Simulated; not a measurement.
# Au6Mo2N8, PBE: a self-consistent calculation at fixed positions

Program: an electronic-structure code (development build), plane waves with its own PAW datasets. The cell is a known structure type with other elements put in, at an estimated volume. It was generated, and needn't be a real material.

## Input

Lengths are in Å, energies in eV and positions fractional. Keys for the starting density, mixing and convergence are left out.

```yaml
crystal:
  lattice:
    - [6.816731, 0.0, 0.0]
    - [0.0, 5.904919, 0.0]
    - [0.0, 0.0, 5.52864]
  atoms:
    - { symbol: Au, position: [0.2512, 0.8455, 0.6592] }
    - { symbol: Au, position: [0.2488, 0.1545, 0.1592] }
    - { symbol: Au, position: [0.7488, 0.8455, 0.6592] }
    - { symbol: Au, position: [0.7512, 0.1545, 0.1592] }
    - { symbol: Au, position: [0.0, 0.3205, 0.6775] }
    - { symbol: Au, position: [0.5, 0.6795, 0.1775] }
    - { symbol: Mo, position: [0.0, 0.674, 0.16] }
    - { symbol: Mo, position: [0.5, 0.326, 0.66] }
    - { symbol: "N", position: [0.752, 0.842, 0.025] }
    - { symbol: "N", position: [0.748, 0.158, 0.525] }
    - { symbol: "N", position: [0.248, 0.842, 0.025] }
    - { symbol: "N", position: [0.252, 0.158, 0.525] }
    - { symbol: "N", position: [0.0, 0.295, 0.104] }
    - { symbol: "N", position: [0.5, 0.705, 0.604] }
    - { symbol: "N", position: [0.0, 0.68, 0.59] }
    - { symbol: "N", position: [0.5, 0.32, 0.09] }
kpoints:
  mp_grid: { grid: [3, 3, 3], shift: [0.0, 0.0, 0.5] }
magnetization:
  spin_polarized: false
scf:
  occupations: { method: fermi_dirac }
  lower_state_search: "off"
hamiltonian:
  pseudopotentials: { kind: paw }
  xc: pbe
basis:
  ecutwfc: 420
```

## Result

- Free energy: -91855.3898 eV per cell, -5740.9619 eV per atom (its zero depends on the PAW datasets)
- Energy extrapolated to zero smearing: -91855.1976 eV per cell
- Valence electrons: 182
- k-points at the start of the run: 8
- Spin: not polarised

Electrons near each atom are the smooth valence density's integral over a sphere (radii in Å: Au 1.40, Mo 1.40, N 1.02). The spheres may overlap, only waves up to 11 Å⁻¹ are summed, and the values aren't ionic charges.

| Atom | Electrons |
|---|---|
| Au 1 | 18.50 |
| Au 2 | 18.50 |
| Au 3 | 18.50 |
| Au 4 | 18.50 |
| Au 5 | 17.94 |
| Au 6 | 17.94 |
| Mo 7 | 12.46 |
| Mo 8 | 12.46 |
| N 9 | 4.94 |
| N 10 | 4.94 |
| N 11 | 4.94 |
| N 12 | 4.94 |
| N 13 | 4.96 |
| N 14 | 4.96 |
| N 15 | 4.83 |
| N 16 | 4.83 |

Long-wave Fourier components of the smooth valence density, as its integral over the cell times exp(-iG·r), in electrons:

| h k l | d, Å | Re | Im |
|---|---|---|---|
| 0 1 0 | 5.905 | 15.8 | 0.00 |
| 1 1 0 | 4.463 | 0.00 | -9.49 |
| 1 -1 0 | 4.463 | 0.00 | 9.49 |
| 1 0 1 | 4.294 | -2.15 | 8.45 |
| 1 0 -1 | 4.294 | -2.15 | -8.45 |
| 0 1 1 | 4.036 | -8.14 | -3.71 |
| 0 1 -1 | 4.036 | 8.14 | -3.71 |
| 1 1 1 | 3.473 | 1.92 | -3.95 |
| 1 1 -1 | 3.473 | 1.92 | 3.95 |
| 1 -1 1 | 3.473 | 1.92 | -3.95 |
| 1 -1 -1 | 3.473 | 1.92 | 3.95 |
| 2 0 0 | 3.408 | -8.34 | 0.00 |
| 0 2 0 | 2.953 | -55.1 | 0.00 |
| 2 1 0 | 2.952 | -54.6 | 0.00 |

This state isn't known to be the ground state.
